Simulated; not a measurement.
# WOCl4, r2SCAN: a self-consistent calculation at fixed positions

Program: an electronic-structure code (development build), plane waves with its own PAW datasets. The cell is strained, with displaced atoms. It was generated, and needn't be a real material.

## Input

Lengths are in Å, energies in eV and positions fractional. Keys for the starting density, mixing and convergence are left out.

```yaml
crystal:
  lattice:
    - [0.041578, 0.10567, 4.113777]
    - [4.511497, -4.198784, 1.988866]
    - [4.385657, 4.114522, -1.90061]
  atoms:
    - { symbol: W, position: [0.995759, 0.970432, 0.986389] }
    - { symbol: O, position: [0.54355, 0.021664, 0.038399] }
    - { symbol: Cl, position: [0.357612, 0.776256, 0.306678] }
    - { symbol: Cl, position: [0.140383, 0.679656, 0.803494] }
    - { symbol: Cl, position: [0.794102, 0.189804, 0.685653] }
    - { symbol: Cl, position: [0.030367, 0.338788, 0.180616] }
kpoints:
  mp_grid: { grid: [5, 3, 3], shift: [0.0, 0.5, 0.5] }
magnetization:
  spin_polarized: false
scf:
  occupations: { method: fermi_dirac }
  lower_state_search: "off"
hamiltonian:
  pseudopotentials: { kind: paw }
  xc: r2scan
basis:
  ecutwfc: 500
```

## Result

- Free energy: -15303.9795 eV per cell, -2550.6633 eV per atom (its zero depends on the PAW datasets)
- Energy extrapolated to zero smearing: -15303.9787 eV per cell
- Valence electrons: 48
- k-points at the start of the run: 23
- Spin: not polarised

Electrons near each atom are the smooth valence density's integral over a sphere (radii in Å: W 1.40, O 0.95, Cl 1.28). The spheres may overlap, only waves up to 11 Å⁻¹ are summed, and the values aren't ionic charges.

| Atom | Electrons |
|---|---|
| W 1 | 12.52 |
| O 2 | 5.60 |
| Cl 3 | 6.23 |
| Cl 4 | 6.27 |
| Cl 5 | 6.27 |
| Cl 6 | 6.13 |

Long-wave Fourier components of the smooth valence density, as the integral over the cell of the density times exp(-iG·r), in electrons:

| h k l | d, Å | Re | Im |
|---|---|---|---|
| 0 1 0 | 6.173 | 14.3 | 1.87 |
| 0 0 1 | 6.050 | 16.9 | -0.46 |
| 0 1 1 | 4.447 | 12.1 | 1.89 |
| 0 1 -1 | 4.205 | 10.9 | -0.13 |
| 1 0 0 | 3.771 | 9.72 | -1.89 |
| 1 1 0 | 3.760 | 10.2 | 1.68 |
| 1 0 -1 | 3.701 | 11.6 | -4.62 |
| 1 1 -1 | 3.618 | 10.3 | -2.86 |
| 0 2 0 | 3.087 | 1.12 | 0.75 |
| 0 0 2 | 3.025 | 0.82 | -1.51 |
| 1 1 1 | 2.890 | -6.93 | 9.63 |
| 1 -1 -1 | 2.862 | -0.49 | -0.78 |
| 1 0 1 | 2.860 | 1.78 | 3.35 |
| 1 -1 0 | 2.858 | -7.20 | 5.23 |

This state isn't known to be the ground state.
